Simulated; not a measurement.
# Cd2Cr4O8, PBE +U: a self-consistent calculation at fixed positions

Program: an electronic-structure code (development build), plane waves with its own PAW datasets. The cell is strained, with displaced atoms. It was generated, and needn't be a real material.

## Input

Lengths are in Å, energies in eV and positions fractional. Keys for the starting density, mixing and convergence are left out.

```yaml
crystal:
  lattice:
    - [-0.036891, 4.323383, 4.324299]
    - [4.284238, -0.006751, 4.294159]
    - [4.281173, 4.290178, -0.003685]
  atoms:
    - { symbol: Cd, position: [0.986696, 0.99485, 0.022899] }
    - { symbol: Cd, position: [0.26455, 0.219006, 0.261096] }
    - { symbol: Cr, position: [0.63333, 0.595357, 0.644694] }
    - { symbol: Cr, position: [0.139762, 0.609522, 0.651883] }
    - { symbol: Cr, position: [0.626593, 0.596645, 0.136769] }
    - { symbol: Cr, position: [0.614048, 0.121408, 0.622486] }
    - { symbol: O, position: [0.386851, 0.3724, 0.395051] }
    - { symbol: O, position: [0.414421, 0.862015, 0.871745] }
    - { symbol: O, position: [0.387396, 0.409274, 0.856367] }
    - { symbol: O, position: [0.845859, 0.420157, 0.838993] }
    - { symbol: O, position: [0.852561, 0.360198, 0.372923] }
    - { symbol: O, position: [0.846604, 0.88095, 0.858697] }
    - { symbol: O, position: [0.346387, 0.861911, 0.400393] }
    - { symbol: O, position: [0.878357, 0.877921, 0.409858] }
kpoints:
  mp_grid: { grid: [4, 4, 4], shift: [0.0, 0.0, 0.0] }
magnetization:
  spin_polarized: true
scf:
  occupations: { method: tetrahedron }
hamiltonian:
  pseudopotentials: { kind: paw }
  xc: pbe
  hubbard:
    projectors: all-electron-ortho-atomic
    sites: [{ species: Cr, l: d, u_eff: 6.36 }]
basis:
  ecutwfc: 420
```

## Result

- Free energy: -34546.1780 eV per cell, -2467.5841 eV per atom (its zero depends on the PAW datasets)
- Valence electrons: 144
- k-points at the start of the run: 36
- Spin: collinear
- Total spin moment of the cell: about 12.0 μB

Electrons near each atom are the smooth valence density's integral over a sphere (radii in Å: Cd 1.40, Cr 1.40, O 0.95). The spheres may overlap, only waves up to 11 Å⁻¹ are summed, and the values aren't ionic charges. The spin moments are the program's own, from other spheres that don't overlap.

| Atom | Electrons | Spin moment, μB |
|---|---|---|
| Cd 1 | 19.19 | -0.01 |
| Cd 2 | 19.65 | -0.01 |
| Cr 3 | 13.98 | 2.32 |
| Cr 4 | 13.55 | 2.57 |
| Cr 5 | 13.49 | 2.62 |
| Cr 6 | 13.80 | 2.53 |
| O 7 | 5.78 | -0.08 |
| O 8 | 5.72 | -0.10 |
| O 9 | 5.81 | -0.07 |
| O 10 | 5.82 | -0.08 |
| O 11 | 5.74 | -0.09 |
| O 12 | 5.71 | -0.12 |
| O 13 | 5.83 | -0.10 |
| O 14 | 5.75 | -0.10 |

Long-wave Fourier components of the smooth valence density, as the integral over the cell of the density times exp(-iG·r), in electrons:

| h k l | d, Å | Re | Im |
|---|---|---|---|
| 1 0 0 | 5.012 | -4.64 | 2.98 |
| 0 1 0 | 4.966 | -1.14 | -1.29 |
| 0 0 1 | 4.961 | -2.78 | 2.35 |
| 1 1 1 | 4.955 | -3.04 | -3.45 |
| 1 1 0 | 4.311 | 4.80 | 0.54 |
| 1 0 1 | 4.310 | -1.13 | 0.98 |
| 0 1 1 | 4.301 | -5.01 | -3.68 |
| 1 -1 0 | 3.059 | 27.0 | -5.84 |
| 2 1 1 | 3.057 | 27.9 | 4.74 |
| 1 0 -1 | 3.057 | 27.0 | 5.18 |
| 0 1 -1 | 3.039 | 26.9 | 11.2 |
| 1 2 1 | 3.033 | 26.1 | -0.09 |
| 1 1 2 | 3.030 | 26.9 | 0.34 |
| 2 0 1 | 2.611 | 27.6 | 19.2 |

This state isn't known to be the ground state.
